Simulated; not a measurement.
# O4N4Nb4, PBE: a self-consistent calculation at fixed positions

Program: an electronic-structure code (development build), plane waves with its own PAW datasets. The cell is disordered. It was generated, and needn't be a real material.

## Input

Lengths are in Å, energies in eV and positions fractional. Keys for the starting density, mixing and convergence are left out.

```yaml
crystal:
  lattice:
    - [4.601865, -0.013866, 0.284165]
    - [-0.469674, 4.869076, 0.51323]
    - [-0.582605, -0.231894, 6.164634]
  atoms:
    - { symbol: O, position: [0.387584, 0.041807, 0.837882] }
    - { symbol: O, position: [0.726203, 0.325052, 0.854316] }
    - { symbol: O, position: [0.339138, 0.643665, 0.515051] }
    - { symbol: O, position: [0.403062, 0.918941, 0.257027] }
    - { symbol: "N", position: [0.653062, 0.392967, 0.115007] }
    - { symbol: "N", position: [0.421443, 0.574119, 0.256307] }
    - { symbol: "N", position: [0.234613, 0.426009, 0.735976] }
    - { symbol: "N", position: [0.081609, 0.33535, 0.483624] }
    - { symbol: Nb, position: [0.89086, 0.757321, 0.366184] }
    - { symbol: Nb, position: [0.57217, 0.226572, 0.507082] }
    - { symbol: Nb, position: [0.810809, 0.806936, 0.834073] }
    - { symbol: Nb, position: [0.118095, 0.239282, 0.086941] }
kpoints:
  mp_grid: { grid: [4, 4, 3], shift: [0.5, 0.5, 0.0] }
magnetization:
  spin_polarized: false
scf:
  occupations: { method: fermi_dirac }
  lower_state_search: "off"
hamiltonian:
  pseudopotentials: { kind: paw }
  xc: pbe
basis:
  ecutwfc: 420
```

## Result

- Free energy: -21996.7805 eV per cell, -1833.0650 eV per atom (its zero depends on the PAW datasets)
- Energy extrapolated to zero smearing: -21996.6446 eV per cell
- Valence electrons: 96
- k-points at the start of the run: 24
- Spin: not polarised

Electrons near each atom are the smooth valence density's integral over a sphere (radii in Å: O 0.95, N 1.02, Nb 1.40). The spheres may overlap, only waves up to 11 Å⁻¹ are summed, and the values aren't ionic charges.

| Atom | Electrons |
|---|---|
| O 1 | 5.52 |
| O 2 | 5.57 |
| O 3 | 5.58 |
| O 4 | 5.58 |
| N 5 | 4.68 |
| N 6 | 4.77 |
| N 7 | 4.58 |
| N 8 | 4.69 |
| Nb 9 | 11.18 |
| Nb 10 | 11.21 |
| Nb 11 | 10.98 |
| Nb 12 | 11.16 |

Long-wave Fourier components of the smooth valence density, as its integral over the cell times exp(-iG·r), in electrons:

| h k l | d, Å | Re | Im |
|---|---|---|---|
| 0 0 1 | 6.177 | -4.45 | -3.16 |
| 0 1 0 | 4.885 | -2.80 | -6.18 |
| 1 0 0 | 4.590 | -4.38 | 2.24 |
| 0 1 1 | 3.975 | 8.23 | -4.26 |
| 1 0 -1 | 3.730 | 10.7 | 2.76 |
| 0 1 -1 | 3.702 | 1.00 | -7.91 |
| 1 0 1 | 3.639 | -0.11 | 1.09 |
| 1 -1 0 | 3.505 | 4.51 | -3.44 |
| 1 1 0 | 3.204 | -7.45 | 5.25 |
| 1 -1 -1 | 3.147 | 5.37 | 0.97 |
| 0 0 2 | 3.088 | -0.13 | 10.8 |
| 1 -1 1 | 2.958 | 7.18 | -2.48 |
| 1 1 1 | 2.880 | -10.9 | -16.4 |
| 1 1 -1 | 2.810 | 3.44 | -9.13 |

This state isn't known to be the ground state.
